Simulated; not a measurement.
# Mo10B4Si2, r2SCAN: a self-consistent calculation at fixed positions

Program: an electronic-structure code (development build), plane waves with its own PAW datasets. The cell matches entry 1510767 of the Crystallography Open Database, at 0.983 times its volume per atom.

## Input

Lengths are in Å, energies in eV and positions fractional. Keys for the starting density, mixing and convergence are left out.

```yaml
crystal:
  lattice:
    - [0.0, 5.976172, 0.0]
    - [5.976172, 0.0, 0.0]
    - [2.988086, 2.988086, -5.493405]
  atoms:
    - { symbol: Mo, position: [0.8041, 0.3041, 0.7224] }
    - { symbol: Mo, position: [0.3041, 0.4735, 0.7224] }
    - { symbol: Mo, position: [0.4735, 0.9735, 0.7224] }
    - { symbol: Mo, position: [0.9735, 0.8041, 0.7224] }
    - { symbol: Mo, position: [0.6959, 0.5265, 0.2776] }
    - { symbol: Mo, position: [0.1959, 0.6959, 0.2776] }
    - { symbol: Mo, position: [0.0265, 0.1959, 0.2776] }
    - { symbol: Mo, position: [0.5265, 0.0265, 0.2776] }
    - { symbol: Mo, position: [0.0, 0.0, 0.0] }
    - { symbol: Mo, position: [0.5, 0.5, 0.0] }
    - { symbol: B, position: [0.875, 0.375, 0.0] }
    - { symbol: B, position: [0.375, 0.125, 0.0] }
    - { symbol: B, position: [0.125, 0.625, 0.0] }
    - { symbol: B, position: [0.625, 0.875, 0.0] }
    - { symbol: Si, position: [0.25, 0.25, 0.5] }
    - { symbol: Si, position: [0.75, 0.75, 0.5] }
kpoints:
  mp_grid: { grid: [4, 4, 4], shift: [0.0, 0.0, 0.0] }
magnetization:
  spin_polarized: false
scf:
  occupations: { method: fermi_dirac, width: 0.0543 }
  lower_state_search: "off"
hamiltonian:
  pseudopotentials: { kind: paw }
  xc: r2scan
basis:
  ecutwfc: 500
```

## Result

- Free energy: -51586.9556 eV per cell, -3224.1847 eV per atom (its zero depends on the PAW datasets)
- Energy extrapolated to zero smearing: -51586.9090 eV per cell
- Valence electrons: 160
- k-points at the start of the run: 13
- Spin: not polarised

Electrons near each atom are the smooth valence density's integral over a sphere (radii in Å: Mo 1.40, B 1.15, Si 1.40). The spheres may overlap, only waves up to 11 Å⁻¹ are summed, and the values aren't ionic charges.

| Atom | Electrons |
|---|---|
| Mo 1 | 12.97 |
| Mo 2 | 12.97 |
| Mo 3 | 12.97 |
| Mo 4 | 12.97 |
| Mo 5 | 12.97 |
| Mo 6 | 12.97 |
| Mo 7 | 12.97 |
| Mo 8 | 12.97 |
| Mo 9 | 13.22 |
| Mo 10 | 13.22 |
| B 11 | 3.20 |
| B 12 | 3.20 |
| B 13 | 3.20 |
| B 14 | 3.20 |
| Si 15 | 4.23 |
| Si 16 | 4.23 |

Long-wave Fourier components of the smooth valence density, as its integral over the cell times exp(-iG·r), in electrons:

| h k l | d, Å | Re | Im |
|---|---|---|---|
| 0 0 1 | 5.493 | 11.1 | 0.00 |
| 1 1 1 | 4.226 | -0.41 | 0.00 |
| 1 -1 0 | 4.226 | -0.41 | 0.00 |
| 1 1 0 | 3.349 | 14.1 | 0.00 |
| 1 1 2 | 3.349 | 14.1 | 0.00 |
| 1 -1 1 | 3.349 | 14.1 | 0.00 |
| 1 -1 -1 | 3.349 | 14.1 | 0.00 |
| 0 2 1 | 2.988 | -12.3 | 0.00 |
| 2 0 1 | 2.988 | -12.3 | 0.00 |
| 0 0 2 | 2.747 | -32.1 | 0.00 |
| 0 2 0 | 2.625 | 16.2 | 0.00 |
| 0 2 2 | 2.625 | 16.2 | 0.00 |
| 2 0 0 | 2.625 | 16.2 | 0.00 |
| 2 0 2 | 2.625 | 16.2 | 0.00 |

This state isn't known to be the ground state.
